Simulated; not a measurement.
# CRh2B2CeH, a composed functional: a self-consistent calculation at fixed positions

Program: an electronic-structure code (development build), plane waves with its own PAW datasets. The cell is a crystal's, with a point defect. It was generated, and needn't be a real material.

## Input

Lengths are in Å, energies in eV and positions fractional. Keys for the starting density, mixing and convergence are left out.

```yaml
crystal:
  lattice:
    - [-0.008517, 3.849402, -0.181253]
    - [4.004094, -0.008517, 0.025527]
    - [1.963992, 2.160415, -5.195503]
  atoms:
    - { symbol: C, position: [0.014947, 0.990477, 0.019263] }
    - { symbol: Rh, position: [0.742517, 0.239856, 0.513995] }
    - { symbol: Rh, position: [0.253662, 0.74064, 0.515318] }
    - { symbol: B, position: [0.133657, 0.149981, 0.715461] }
    - { symbol: B, position: [0.841979, 0.867627, 0.286978] }
    - { symbol: Ce, position: [0.518476, 0.530214, 0.002975] }
    - { symbol: H, position: [0.640026, 0.727177, 0.553864] }
kpoints:
  mp_grid: { grid: [5, 5, 4], shift: [0.5, 0.5, 0.0] }
magnetization:
  spin_polarized: false
scf:
  occupations: { method: fermi_dirac }
  lower_state_search: "off"
hamiltonian:
  pseudopotentials: { kind: paw }
  xc: { exchange: { rpw86: 0.23, slater: 0.77 }, correlation: lda }
basis:
  ecutwfc: 420
```

## Result

- Free energy: -19694.7766 eV per cell, -2813.5395 eV per atom (its zero depends on the PAW datasets)
- Energy extrapolated to zero smearing: -19694.6753 eV per cell
- Valence electrons: 57
- k-points at the start of the run: 51
- Spin: not polarised

Electrons near each atom are the smooth valence density's integral over a sphere (radii in Å: C 1.06, Rh 1.40, B 1.15, Ce 1.40, H 0.66). The spheres may overlap, only waves up to 11 Å⁻¹ are summed, and the values aren't ionic charges.

| Atom | Electrons |
|---|---|
| C 1 | 4.25 |
| Rh 2 | 16.61 |
| Rh 3 | 16.79 |
| B 4 | 3.25 |
| B 5 | 3.76 |
| Ce 6 | 9.36 |
| H 7 | 0.81 |

Long-wave Fourier components of the smooth valence density, as its integral over the cell times exp(-iG·r), in electrons:

| h k l | d, Å | Re | Im |
|---|---|---|---|
| 0 0 1 | 5.100 | -18.7 | 2.36 |
| 0 1 0 | 3.743 | -0.98 | 1.94 |
| 0 1 1 | 3.711 | -1.26 | 0.31 |
| 1 0 1 | 3.707 | 0.21 | -0.36 |
| 1 0 0 | 3.485 | -2.17 | 1.06 |
| 1 -1 0 | 2.775 | -10.9 | 1.63 |
| 1 1 1 | 2.765 | -11.1 | -0.89 |
| 1 0 2 | 2.672 | -4.47 | 0.34 |
| 0 1 -1 | 2.608 | -2.99 | 0.67 |
| 0 1 2 | 2.576 | -2.68 | 0.87 |
| 0 0 2 | 2.550 | 21.7 | -4.31 |
| 1 -1 1 | 2.520 | 22.2 | -3.18 |
| 1 1 2 | 2.493 | 21.7 | -3.74 |
| 1 0 -1 | 2.434 | -1.69 | 0.09 |

This state isn't known to be the ground state.
